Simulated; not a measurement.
# Lu4H7As, a composed functional: a self-consistent calculation at fixed positions

Program: an electronic-structure code (development build), plane waves with its own PAW datasets. The cell is a crystal's, with a point defect. It was generated, and needn't be a real material.

## Input

Lengths are in Å, energies in eV and positions fractional. Keys for the starting density, mixing and convergence are left out.

```yaml
crystal:
  lattice:
    - [-2.637937, 2.642049, 5.199353]
    - [2.65957, -2.631036, 5.204663]
    - [2.62495, 2.612739, 0.008161]
  atoms:
    - { symbol: Lu, position: [0.991546, 0.018994, 0.007099] }
    - { symbol: Lu, position: [0.99637, 0.486133, 0.52169] }
    - { symbol: Lu, position: [0.476584, 0.010202, 0.515544] }
    - { symbol: Lu, position: [0.493597, 0.466685, 0.046708] }
    - { symbol: H, position: [0.113012, 0.129712, 0.50089] }
    - { symbol: H, position: [0.128416, 0.625133, 0.027576] }
    - { symbol: H, position: [0.623861, 0.127735, 0.981434] }
    - { symbol: As, position: [0.617707, 0.617236, 0.456027] }
    - { symbol: H, position: [0.386467, 0.348744, 0.448507] }
    - { symbol: H, position: [0.376534, 0.867664, 0.006443] }
    - { symbol: H, position: [0.872692, 0.394656, 0.016617] }
    - { symbol: H, position: [0.840309, 0.903687, 0.472112] }
kpoints:
  mp_grid: { grid: [3, 3, 5], shift: [0.5, 0.5, 0.0] }
magnetization:
  spin_polarized: false
scf:
  occupations: { method: fermi_dirac }
  lower_state_search: "off"
hamiltonian:
  pseudopotentials: { kind: paw }
  xc: { exchange: pbe, correlation: lyp }
basis:
  ecutwfc: 420
```

## Result

- Free energy: -63853.4098 eV per cell, -5321.1175 eV per atom (its zero depends on the PAW datasets)
- Energy extrapolated to zero smearing: -63853.3590 eV per cell
- Valence electrons: 122
- k-points at the start of the run: 23
- Spin: not polarised

Electrons near each atom are the smooth valence density's integral over a sphere (radii in Å: Lu 1.40, H 0.66, As 1.40). The spheres may overlap, only waves up to 11 Å⁻¹ are summed, and the values aren't ionic charges.

| Atom | Electrons |
|---|---|
| Lu 1 | 22.85 |
| Lu 2 | 23.12 |
| Lu 3 | 23.08 |
| Lu 4 | 23.58 |
| H 5 | 0.72 |
| H 6 | 0.68 |
| H 7 | 0.72 |
| As 8 | 15.33 |
| H 9 | 0.75 |
| H 10 | 0.68 |
| H 11 | 0.70 |
| H 12 | 0.68 |

Long-wave Fourier components of the smooth valence density, as its integral over the cell times exp(-iG·r), in electrons:

| h k l | d, Å | Re | Im |
|---|---|---|---|
| 0 1 0 | 6.074 | -8.99 | -2.46 |
| 1 0 0 | 6.066 | -9.42 | 6.19 |
| 1 1 0 | 5.202 | 0.58 | -12.4 |
| 1 -1 0 | 3.737 | 10.7 | -2.65 |
| 0 0 1 | 3.704 | -10.8 | -5.68 |
| 0 1 1 | 3.171 | 8.70 | -3.12 |
| 1 0 -1 | 3.163 | 5.84 | -11.3 |
| 1 0 1 | 3.159 | 9.43 | 2.92 |
| 0 1 -1 | 3.153 | 6.44 | -15.0 |
| 1 2 0 | 3.148 | 7.38 | 0.37 |
| 2 1 0 | 3.144 | 6.09 | 4.02 |
| 0 2 0 | 3.037 | 67.9 | -5.84 |
| 2 0 0 | 3.033 | 69.1 | -0.50 |
| 1 1 1 | 3.023 | 65.6 | 5.48 |

This state isn't known to be the ground state.
